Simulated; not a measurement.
# S4GaInCd, a composed functional: a self-consistent calculation at fixed positions

Program: an electronic-structure code (development build), plane waves with its own PAW datasets. The cell matches entry 1538374 of the Crystallography Open Database, at 0.994 times its volume per atom.

## Input

Lengths are in Å, energies in eV and positions fractional. Keys for the starting density, mixing and convergence are left out.

```yaml
crystal:
  lattice:
    - [3.906941, 0.0, 0.0]
    - [-1.953471, 3.383511, 0.0]
    - [0.0, 0.0, 12.698806]
  atoms:
    - { symbol: S, position: [0.0, 0.0, 0.342] }
    - { symbol: S, position: [0.3333, 0.6667, 0.102] }
    - { symbol: Ga, position: [0.3333, 0.6667, 0.286] }
    - { symbol: In, position: [0.3333, 0.6667, 0.804] }
    - { symbol: Cd, position: [0.0, 0.0, 0.537] }
    - { symbol: S, position: [0.6667, 0.3333, 0.923] }
    - { symbol: S, position: [0.3333, 0.6667, 0.611] }
kpoints:
  mp_grid: { grid: [5, 5, 2], shift: [0.0, 0.0, 0.5] }
magnetization:
  spin_polarized: false
scf:
  occupations: { method: fermi_dirac }
  lower_state_search: "off"
hamiltonian:
  pseudopotentials: { kind: paw }
  xc: { exchange: r2scan, correlation: pbesol }
basis:
  ecutwfc: 500
```

## Result

- Free energy: -21329.5095 eV per cell, -3047.0728 eV per atom (its zero depends on the PAW datasets)
- Energy extrapolated to zero smearing: -21329.4532 eV per cell
- Valence electrons: 70
- k-points at the start of the run: 15
- Spin: not polarised

Electrons near each atom are the smooth valence density's integral over a sphere (radii in Å: S 1.32, Ga 1.40, In 1.40, Cd 1.40). The spheres may overlap, only waves up to 11 Å⁻¹ are summed, and the values aren't ionic charges.

| Atom | Electrons |
|---|---|
| S 1 | 5.48 |
| S 2 | 5.06 |
| Ga 3 | 12.07 |
| In 4 | 11.32 |
| Cd 5 | 18.89 |
| S 6 | 5.08 |
| S 7 | 5.56 |

Long-wave Fourier components of the smooth valence density, as the integral over the cell of the density times exp(-iG·r), in electrons:

| h k l | d, Å | Re | Im |
|---|---|---|---|
| 0 0 1 | 12.699 | -15.3 | 2.00 |
| 0 0 2 | 6.349 | 0.11 | 2.75 |
| 0 0 3 | 4.233 | -9.08 | 16.4 |
| 1 -1 0 | 3.384 | 4.02 | 18.2 |
| 0 1 0 | 3.384 | 4.03 | 18.2 |
| 1 0 0 | 3.384 | 4.03 | -18.2 |
| 1 -1 1 | 3.269 | -14.6 | -1.08 |
| 1 -1 -1 | 3.269 | -19.5 | -2.49 |
| 0 1 1 | 3.269 | -14.6 | -1.08 |
| 0 1 -1 | 3.269 | -19.5 | -2.49 |
| 1 0 1 | 3.269 | -19.5 | 2.49 |
| 1 0 -1 | 3.269 | -14.6 | 1.08 |
| 0 0 4 | 3.175 | 7.22 | -28.2 |
| 1 -1 2 | 2.986 | 15.5 | -18.7 |

This state isn't known to be the ground state.
